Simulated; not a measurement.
# Sm2In6, PBE: a self-consistent calculation at fixed positions

Program: an electronic-structure code (development build), plane waves with its own PAW datasets. The cell is disordered. It was generated, and needn't be a real material.

## Input

Lengths are in Å, energies in eV and positions fractional. Keys for the starting density, mixing and convergence are left out.

```yaml
crystal:
  lattice:
    - [5.20397, 0.072905, 0.208037]
    - [-0.018384, 6.518615, -1.635154]
    - [0.021808, -0.31571, 6.307799]
  atoms:
    - { symbol: Sm, position: [0.655551, 0.211725, 0.675397] }
    - { symbol: Sm, position: [0.615821, 0.696481, 0.619798] }
    - { symbol: In, position: [0.990187, 0.435172, 0.079489] }
    - { symbol: In, position: [0.931147, 0.868134, 0.277727] }
    - { symbol: In, position: [0.10398, 0.904549, 0.865663] }
    - { symbol: In, position: [0.124469, 0.42514, 0.50359] }
    - { symbol: In, position: [0.430351, 0.192532, 0.139041] }
    - { symbol: In, position: [0.485512, 0.606996, 0.117058] }
kpoints:
  mp_grid: { grid: [4, 3, 3], shift: [0.0, 0.0, 0.5] }
magnetization:
  spin_polarized: false
scf:
  occupations: { method: fermi_dirac }
  lower_state_search: "off"
hamiltonian:
  pseudopotentials: { kind: paw }
  xc: pbe
basis:
  ecutwfc: 420
```

## Result

- Free energy: -50066.7640 eV per cell, -6258.3455 eV per atom (its zero depends on the PAW datasets)
- Energy extrapolated to zero smearing: -50065.9504 eV per cell
- Valence electrons: 110
- k-points at the start of the run: 19
- Spin: not polarised

Electrons near each atom are the smooth valence density's integral over a sphere (radii in Å: Sm 1.40, In 1.40). The spheres may overlap, only waves up to 11 Å⁻¹ are summed, and the values aren't ionic charges.

| Atom | Electrons |
|---|---|
| Sm 1 | 13.76 |
| Sm 2 | 13.80 |
| In 3 | 11.60 |
| In 4 | 11.54 |
| In 5 | 11.53 |
| In 6 | 11.59 |
| In 7 | 11.56 |
| In 8 | 11.60 |

Long-wave Fourier components of the smooth valence density, as its integral over the cell times exp(-iG·r), in electrons:

| h k l | d, Å | Re | Im |
|---|---|---|---|
| 0 1 0 | 6.428 | -9.60 | 1.23 |
| 0 0 1 | 6.035 | 3.71 | -2.65 |
| 0 1 -1 | 5.226 | 2.52 | -7.32 |
| 1 0 0 | 5.203 | -0.45 | 4.63 |
| 1 1 0 | 4.073 | -0.68 | 6.47 |
| 1 0 1 | 4.032 | -6.81 | -15.4 |
| 1 -1 0 | 4.017 | 6.62 | -1.74 |
| 0 1 1 | 3.872 | 3.71 | 4.72 |
| 1 0 -1 | 3.856 | 9.17 | -4.47 |
| 1 -1 1 | 3.739 | 0.08 | -23.5 |
| 1 1 -1 | 3.638 | 0.26 | -15.0 |
| 0 2 -1 | 3.259 | 5.32 | 7.64 |
| 0 2 0 | 3.214 | -7.11 | 4.72 |
| 1 1 1 | 3.163 | 14.1 | 6.02 |

This state isn't known to be the ground state.
